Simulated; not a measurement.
# Sb4Fe2, PBE0: a self-consistent calculation at fixed positions

Program: an electronic-structure code (development build), plane waves with its own PAW datasets. The cell is a known structure type with other elements put in, then strained and with its atoms displaced. It was generated, and needn't be a real material.

## Input

Lengths are in Å, energies in eV and positions fractional. Keys for the starting density, mixing and convergence are left out.

```yaml
crystal:
  lattice:
    - [5.63738, 0.012934, -0.03883]
    - [0.014556, 6.367713, -0.018329]
    - [-0.020991, -0.008805, 3.030693]
  atoms:
    - { symbol: Sb, position: [0.178034, 0.373927, 0.023394] }
    - { symbol: Sb, position: [0.803421, 0.642017, 0.96969] }
    - { symbol: Sb, position: [0.682878, 0.156153, 0.487026] }
    - { symbol: Sb, position: [0.318044, 0.857265, 0.489052] }
    - { symbol: Fe, position: [0.993887, 0.004087, 0.003512] }
    - { symbol: Fe, position: [0.500308, 0.50174, 0.536371] }
kpoints:
  mp_grid: { grid: [2, 2, 5], shift: [0, 0, 0] }
magnetization:
  spin_polarized: false
scf:
  occupations: { method: fermi_dirac }
hamiltonian:
  pseudopotentials: { kind: paw }
  xc: pbe0
basis:
  ecutwfc: 420
```

## Result

The hybrid ran on the mesh above. Its free energy and density were then corrected to a 3×3×6 mesh, by adding the change that a PBE run showed between the two meshes.

- Free energy: -34908.0611 eV per cell, -5818.0102 eV per atom (its zero depends on the PAW datasets)
- Valence electrons: 92
- k-points at the start of the run: 12
- Spin: not polarised

Electrons near each atom are the smooth valence density's integral over a sphere (radii in Å: Sb 1.40, Fe 1.40). The spheres may overlap, only waves up to 11 Å⁻¹ are summed, and the values aren't ionic charges.

| Atom | Electrons |
|---|---|
| Sb 1 | 13.35 |
| Sb 2 | 13.41 |
| Sb 3 | 13.36 |
| Sb 4 | 13.32 |
| Fe 5 | 16.14 |
| Fe 6 | 16.43 |

Long-wave Fourier components of the smooth valence density, as its integral over the cell times exp(-iG·r), in electrons:

| h k l | d, Å | Re | Im |
|---|---|---|---|
| 0 1 0 | 6.368 | -1.93 | 0.00 |
| 1 0 0 | 5.637 | -0.74 | 1.18 |
| 1 1 0 | 4.230 | 16.8 | -0.67 |
| 1 -1 0 | 4.211 | 14.7 | 1.17 |
| 0 2 0 | 3.184 | 16.1 | -0.19 |
| 0 0 1 | 3.030 | 0.08 | 1.44 |
| 2 0 0 | 2.818 | -0.77 | -0.52 |
| 1 2 0 | 2.778 | 30.7 | -1.90 |
| 1 -2 0 | 2.767 | -27.9 | -2.72 |
| 0 1 -1 | 2.743 | 3.30 | 4.10 |
| 0 1 1 | 2.730 | -1.10 | -3.09 |
| 1 0 -1 | 2.685 | 36.5 | 2.92 |
| 1 0 1 | 2.654 | 31.4 | -1.54 |
| 2 1 0 | 2.582 | -16.4 | 1.39 |

This state isn't known to be the ground state.
